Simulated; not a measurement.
# CCl2, PBE: a self-consistent calculation at fixed positions

Program: an electronic-structure code (development build), plane waves with its own PAW datasets. The system is an isolated atom, molecule or cluster in a periodic box.

## Input

Lengths are in Å, energies in eV and positions fractional. Keys for the starting density, mixing and convergence are left out.

```yaml
crystal:
  lattice:
    - [9.207656, 0.0, 0.0]
    - [0.0, 8.568936, 0.0]
    - [0.0, 0.0, 8.178764]
  atoms:
    - { symbol: C, position: [0.476803857, 0.492691301, 0.432094884] }
    - { symbol: Cl, position: [0.616188745, 0.412420152, 0.518706085] }
    - { symbol: Cl, position: [0.383811255, 0.587579848, 0.567905116] }
kpoints:
  mp_grid: { grid: [1, 1, 1], shift: [0.0, 0.0, 0.0] }
magnetization:
  spin_polarized: false
scf:
  occupations: { method: gaussian, width: 0.0119 }
  lower_state_search: "off"
hamiltonian:
  pseudopotentials: { kind: paw }
  xc: pbe
basis:
  ecutwfc: 420
```

## Result

- Free energy: -2407.2552 eV per cell, -802.4184 eV per atom (its zero depends on the PAW datasets)
- Energy extrapolated to zero smearing: -2407.2552 eV per cell
- Valence electrons: 18
- k-points at the start of the run: 1
- Spin: not polarised

Electrons near each atom are the smooth valence density's integral over a sphere (radii in Å: C 1.06, Cl 1.28). The spheres may overlap, only waves up to 11 Å⁻¹ are summed, and the values aren't ionic charges.

| Atom | Electrons |
|---|---|
| C 1 | 4.10 |
| Cl 2 | 6.50 |
| Cl 3 | 6.50 |

Long-wave Fourier components of the smooth valence density, as its integral over the cell times exp(-iG·r), in electrons:

| h k l | d, Å | Re | Im |
|---|---|---|---|
| 1 0 0 | 9.208 | -13.4 | -0.58 |
| 0 1 0 | 8.569 | -14.6 | -0.18 |
| 0 0 1 | 8.179 | -15.3 | 1.67 |
| 1 1 0 | 6.273 | 15.1 | 0.71 |
| 1 -1 0 | 6.273 | 6.93 | 0.36 |
| 1 0 1 | 6.115 | 12.2 | -0.64 |
| 1 0 -1 | 6.115 | 10.4 | 0.96 |
| 0 1 1 | 5.916 | 11.4 | -0.70 |
| 0 1 -1 | 5.916 | 13.4 | 1.47 |
| 1 1 1 | 4.977 | -12.8 | 0.86 |
| 1 1 -1 | 4.977 | -12.9 | -1.87 |
| 1 -1 1 | 4.977 | -7.11 | -0.42 |
| 1 -1 -1 | 4.977 | -4.42 | 0.67 |
| 2 0 0 | 4.604 | 4.17 | 0.92 |

This state isn't known to be the ground state.
